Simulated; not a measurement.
# Te6Nb4Ti2, PBE: a self-consistent calculation at fixed positions

Program: an electronic-structure code (development build), plane waves with its own PAW datasets. The cell is a known structure type with other elements put in, then strained and with its atoms displaced. It was generated, and needn't be a real material.

## Input

Lengths are in Å, energies in eV and positions fractional. Keys for the starting density, mixing and convergence are left out.

```yaml
crystal:
  lattice:
    - [0.012244, 3.940786, 0.003638]
    - [9.807652, -1.939966, 0.042328]
    - [0.692145, -0.004208, -6.993865]
  atoms:
    - { symbol: Te, position: [0.425852, 0.84048, 0.87413] }
    - { symbol: Te, position: [0.57929, 0.17061, 0.116035] }
    - { symbol: Te, position: [0.03962, 0.184931, 0.657021] }
    - { symbol: Te, position: [0.92931, 0.821299, 0.327217] }
    - { symbol: Nb, position: [0.93723, 0.903724, 0.660832] }
    - { symbol: Nb, position: [0.028252, 0.085101, 0.338567] }
    - { symbol: Nb, position: [0.293918, 0.57172, 0.935156] }
    - { symbol: Nb, position: [0.728584, 0.417652, 0.085726] }
    - { symbol: Ti, position: [0.353486, 0.696669, 0.57402] }
    - { symbol: Ti, position: [0.64975, 0.288696, 0.445475] }
    - { symbol: Te, position: [0.248238, 0.49769, 0.29368] }
    - { symbol: Te, position: [0.753366, 0.507285, 0.709888] }
kpoints:
  mp_grid: { grid: [5, 2, 3], shift: [0.0, 0.0, 0.0] }
magnetization:
  spin_polarized: false
scf:
  occupations: { method: fermi_dirac }
  lower_state_search: "off"
hamiltonian:
  pseudopotentials: { kind: paw }
  xc: pbe
basis:
  ecutwfc: 420
```

## Result

- Free energy: -65086.0855 eV per cell, -5423.8405 eV per atom (its zero depends on the PAW datasets)
- Energy extrapolated to zero smearing: -65085.9268 eV per cell
- Valence electrons: 172
- k-points at the start of the run: 16
- Spin: not polarised

Electrons near each atom are the smooth valence density's integral over a sphere (radii in Å: Te 1.40, Nb 1.40, Ti 1.40). The spheres may overlap, only waves up to 11 Å⁻¹ are summed, and the values aren't ionic charges.

| Atom | Electrons |
|---|---|
| Te 1 | 14.54 |
| Te 2 | 14.55 |
| Te 3 | 14.46 |
| Te 4 | 14.38 |
| Nb 5 | 11.78 |
| Nb 6 | 11.75 |
| Nb 7 | 11.89 |
| Nb 8 | 11.99 |
| Ti 9 | 11.12 |
| Ti 10 | 11.21 |
| Te 11 | 14.48 |
| Te 12 | 14.44 |

Long-wave Fourier components of the smooth valence density, as its integral over the cell times exp(-iG·r), in electrons:

| h k l | d, Å | Re | Im |
|---|---|---|---|
| 0 1 0 | 9.770 | -9.78 | -0.61 |
| 0 0 1 | 6.997 | -12.8 | -0.15 |
| 0 1 1 | 5.960 | -27.9 | 0.34 |
| 0 1 -1 | 5.451 | 7.73 | 0.30 |
| 0 2 0 | 4.885 | -0.14 | 0.58 |
| 0 2 1 | 4.195 | 12.1 | 0.60 |
| 1 0 0 | 3.868 | 4.11 | 4.59 |
| 1 -1 0 | 3.858 | -1.76 | 3.81 |
| 0 2 -1 | 3.840 | 12.6 | 2.66 |
| 0 0 2 | 3.498 | -14.0 | -3.19 |
| 1 0 1 | 3.409 | -24.2 | -3.23 |
| 1 -1 -1 | 3.408 | -14.5 | -0.94 |
| 0 1 2 | 3.397 | -23.7 | -2.00 |
| 1 1 0 | 3.381 | 34.6 | 1.84 |

This state isn't known to be the ground state.
